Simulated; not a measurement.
# SeLa, PBE: a self-consistent calculation at fixed positions

Program: an electronic-structure code (development build), plane waves with its own PAW datasets. The cell matches entry 1537354 of the Crystallography Open Database, at 1.016 times its volume per atom.

## Input

Lengths are in Å, energies in eV and positions fractional. Keys for the starting density, mixing and convergence are left out.

```yaml
crystal:
  lattice:
    - [0.0, 3.039855, 3.039855]
    - [3.039855, 0.0, 3.039855]
    - [3.039855, 3.039855, 0.0]
  atoms:
    - { symbol: Se, position: [0.5, 0.5, 0.5] }
    - { symbol: La, position: [0.0, 0.0, 0.0] }
kpoints:
  mp_grid: { grid: [5, 5, 5], shift: [0.0, 0.0, 0.0] }
magnetization:
  spin_polarized: false
scf:
  occupations: { method: fermi_dirac }
  lower_state_search: "off"
hamiltonian:
  pseudopotentials: { kind: paw }
  xc: pbe
basis:
  ecutwfc: 420
```

## Result

- Free energy: -11723.1911 eV per cell, -5861.5956 eV per atom (its zero depends on the PAW datasets)
- Energy extrapolated to zero smearing: -11723.1709 eV per cell
- Valence electrons: 27
- k-points at the start of the run: 10
- Spin: not polarised

Electrons near each atom are the smooth valence density's integral over a sphere (radii in Å: Se 1.40, La 1.40). The spheres may overlap, only waves up to 11 Å⁻¹ are summed, and the values aren't ionic charges.

| Atom | Electrons |
|---|---|
| Se 1 | 15.15 |
| La 2 | 8.23 |

Long-wave Fourier components of the smooth valence density, as its integral over the cell times exp(-iG·r), in electrons:

| h k l | d, Å | Re | Im |
|---|---|---|---|
| 0 0 1 | 3.510 | -6.91 | 0.00 |
| 0 1 0 | 3.510 | -6.91 | 0.00 |
| 1 0 0 | 3.510 | -6.91 | 0.00 |
| 1 1 1 | 3.510 | -6.91 | 0.00 |
| 0 1 1 | 3.040 | 15.1 | 0.00 |
| 1 0 1 | 3.040 | 15.1 | 0.00 |
| 1 1 0 | 3.040 | 15.1 | 0.00 |
| 1 2 1 | 2.150 | 10.2 | 0.00 |
| 2 1 1 | 2.150 | 10.2 | 0.00 |
| 0 1 -1 | 2.150 | 10.2 | 0.00 |
| 1 0 -1 | 2.150 | 10.2 | 0.00 |
| 1 1 2 | 2.150 | 10.2 | 0.00 |
| 1 -1 0 | 2.150 | 10.2 | 0.00 |
| 0 1 2 | 1.833 | -6.07 | 0.00 |

This state isn't known to be the ground state.
